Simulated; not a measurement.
# LaAsGe3, PBE: a self-consistent calculation at fixed positions

Program: an electronic-structure code (development build), plane waves with its own PAW datasets. The cell is a known structure type with other elements put in, at an estimated volume. It was generated, and needn't be a real material.

## Input

Lengths are in Å, energies in eV and positions fractional. Keys for the starting density, mixing and convergence are left out.

```yaml
crystal:
  lattice:
    - [0.0, 4.491467, 0.0]
    - [4.491467, 0.0, 0.0]
    - [2.245733, 2.245733, -5.129593]
  atoms:
    - { symbol: La, position: [0.0, 0.0, 0.0] }
    - { symbol: As, position: [0.6636, 0.6636, 0.6728] }
    - { symbol: Ge, position: [0.43307, 0.43307, 0.13386] }
    - { symbol: Ge, position: [0.75686, 0.25686, 0.48628] }
    - { symbol: Ge, position: [0.25686, 0.75686, 0.48628] }
kpoints:
  mp_grid: { grid: [5, 5, 4], shift: [0.0, 0.0, 0.5] }
magnetization:
  spin_polarized: false
scf:
  occupations: { method: fermi_dirac }
  lower_state_search: "off"
hamiltonian:
  pseudopotentials: { kind: paw }
  xc: pbe
basis:
  ecutwfc: 420
```

## Result

- Free energy: -23991.3610 eV per cell, -4798.2722 eV per atom (its zero depends on the PAW datasets)
- Energy extrapolated to zero smearing: -23991.3198 eV per cell
- Valence electrons: 68
- k-points at the start of the run: 30
- Spin: not polarised

Electrons near each atom are the smooth valence density's integral over a sphere (radii in Å: La 1.40, As 1.40, Ge 1.40). The spheres may overlap, only waves up to 11 Å⁻¹ are summed, and the values aren't ionic charges.

| Atom | Electrons |
|---|---|
| La 1 | 8.16 |
| As 2 | 14.46 |
| Ge 3 | 12.98 |
| Ge 4 | 13.00 |
| Ge 5 | 13.00 |

Long-wave Fourier components of the smooth valence density, as its integral over the cell times exp(-iG·r), in electrons:

| h k l | d, Å | Re | Im |
|---|---|---|---|
| 0 0 1 | 5.130 | -14.5 | 0.22 |
| 0 1 0 | 4.114 | -10.3 | 5.56 |
| 0 1 1 | 4.114 | -10.3 | -5.56 |
| 1 0 0 | 4.114 | -10.3 | 5.56 |
| 1 0 1 | 4.114 | -10.3 | -5.56 |
| 1 1 1 | 3.176 | 4.79 | 0.00 |
| 1 -1 0 | 3.176 | 4.79 | 0.00 |
| 0 1 2 | 2.721 | 9.86 | 8.14 |
| 0 1 -1 | 2.721 | 9.86 | -8.14 |
| 1 0 2 | 2.721 | 9.86 | 8.14 |
| 1 0 -1 | 2.721 | 9.86 | -8.14 |
| 1 1 2 | 2.700 | 23.0 | 3.07 |
| 1 1 0 | 2.700 | 23.0 | -3.07 |
| 1 -1 1 | 2.700 | 23.0 | 3.07 |

This state isn't known to be the ground state.
